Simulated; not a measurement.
# O2Mn2, PBE: a self-consistent calculation at fixed positions

Program: an electronic-structure code (development build), plane waves with its own PAW datasets. The cell is a slab in vacuum. It was generated, and needn't be a real material.

## Input

Lengths are in Å, energies in eV and positions fractional. Keys for the starting density, mixing and convergence are left out.

```yaml
crystal:
  lattice:
    - [2.848149, 0.0, 0.0]
    - [0.033712, -6.367569, 0.0]
    - [0.0, 0.0, 12.898048]
  atoms:
    - { symbol: O, position: [0.533141, 0.818278, 0.069376] }
    - { symbol: O, position: [0.49369, 0.218933, 0.175635] }
    - { symbol: Mn, position: [0.009122, 0.095099, 0.017543] }
    - { symbol: Mn, position: [0.93995, 0.495866, 0.121517] }
kpoints:
  mp_grid: { grid: [6, 3, 1], shift: [0.5, 0.0, 0.0] }
magnetization:
  spin_polarized: false
scf:
  occupations: { method: fermi_dirac }
  lower_state_search: "off"
hamiltonian:
  pseudopotentials: { kind: paw }
  xc: pbe
basis:
  ecutwfc: 420
```

## Result

- Free energy: -8921.3994 eV per cell, -2230.3498 eV per atom (its zero depends on the PAW datasets)
- Energy extrapolated to zero smearing: -8921.1679 eV per cell
- Valence electrons: 42
- k-points at the start of the run: 9
- Spin: not polarised

Electrons near each atom are the smooth valence density's integral over a sphere (radii in Å: O 0.95, Mn 1.40). The spheres may overlap, only waves up to 11 Å⁻¹ are summed, and the values aren't ionic charges.

| Atom | Electrons |
|---|---|
| O 1 | 5.33 |
| O 2 | 5.28 |
| Mn 3 | 13.73 |
| Mn 4 | 13.74 |

Long-wave Fourier components of the smooth valence density, as its integral over the cell times exp(-iG·r), in electrons:

| h k l | d, Å | Re | Im |
|---|---|---|---|
| 0 0 1 | 12.898 | 33.1 | -19.6 |
| 0 0 2 | 6.449 | 14.1 | -25.4 |
| 0 1 0 | 6.368 | 1.17 | -8.37 |
| 0 1 1 | 5.710 | -0.01 | 0.37 |
| 0 1 -1 | 5.710 | 7.73 | -11.3 |
| 0 1 2 | 4.531 | 7.76 | 6.94 |
| 0 1 -2 | 4.531 | 12.5 | -8.12 |
| 0 0 3 | 4.299 | -0.17 | -17.3 |
| 0 1 3 | 3.563 | 18.5 | 3.65 |
| 0 1 -3 | 3.563 | 13.1 | -3.69 |
| 0 0 4 | 3.224 | -3.04 | -5.75 |
| 0 2 0 | 3.184 | 7.27 | -7.46 |
| 0 2 1 | 3.091 | 6.15 | -9.65 |
| 0 2 -1 | 3.091 | 7.44 | -4.13 |

This state isn't known to be the ground state.
